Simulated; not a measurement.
# Sn2Pt, PBE: a self-consistent calculation at fixed positions

Program: an electronic-structure code (development build), plane waves with its own PAW datasets. The cell matches entry 1539835 of the Crystallography Open Database, at 0.977 times its volume per atom.

## Input

Lengths are in Å, energies in eV and positions fractional. Keys for the starting density, mixing and convergence are left out.

```yaml
crystal:
  lattice:
    - [0.0, 3.19462213, 3.19462213]
    - [3.19462213, 0.0, 3.19462213]
    - [3.19462213, 3.19462213, 0.0]
  atoms:
    - { symbol: Sn, position: [0.25, 0.25, 0.25] }
    - { symbol: Sn, position: [0.75, 0.75, 0.75] }
    - { symbol: Pt, position: [0.0, 0.0, 0.0] }
kpoints:
  mp_grid: { grid: [5, 5, 5], shift: [0.0, 0.0, 0.0] }
magnetization:
  spin_polarized: false
scf:
  occupations: { method: cold, width: 0.1428 }
  lower_state_search: "off"
hamiltonian:
  pseudopotentials: { kind: paw }
  xc: pbe
basis:
  ecutwfc: 420
```

## Result

- Free energy: -24572.6135 eV per cell, -8190.8712 eV per atom (its zero depends on the PAW datasets)
- Energy extrapolated to zero smearing: -24572.6093 eV per cell
- Valence electrons: 46
- k-points at the start of the run: 10
- Spin: not polarised

Electrons near each atom are the smooth valence density's integral over a sphere (radii in Å: Sn 1.40, Pt 1.40). The spheres may overlap, only waves up to 11 Å⁻¹ are summed, and the values aren't ionic charges.

| Atom | Electrons |
|---|---|
| Sn 1 | 12.34 |
| Sn 2 | 12.34 |
| Pt 3 | 17.17 |

Long-wave Fourier components of the smooth valence density, as its integral over the cell times exp(-iG·r), in electrons:

| h k l | d, Å | Re | Im |
|---|---|---|---|
| 0 0 1 | 3.689 | 12.8 | 0.00 |
| 0 1 0 | 3.689 | 12.8 | 0.00 |
| 1 0 0 | 3.689 | 12.8 | 0.00 |
| 1 1 1 | 3.689 | 12.8 | 0.00 |
| 0 1 1 | 3.195 | -5.67 | 0.00 |
| 1 0 1 | 3.195 | -5.67 | 0.00 |
| 1 1 0 | 3.195 | -5.67 | 0.00 |
| 1 1 2 | 2.259 | 19.8 | 0.00 |
| 1 -1 0 | 2.259 | 19.8 | 0.00 |
| 0 1 -1 | 2.259 | 19.8 | 0.00 |
| 1 0 -1 | 2.259 | 19.8 | 0.00 |
| 1 2 1 | 2.259 | 19.8 | 0.00 |
| 2 1 1 | 2.259 | 19.8 | 0.00 |
| 0 1 2 | 1.926 | 5.84 | 0.00 |

This state isn't known to be the ground state.
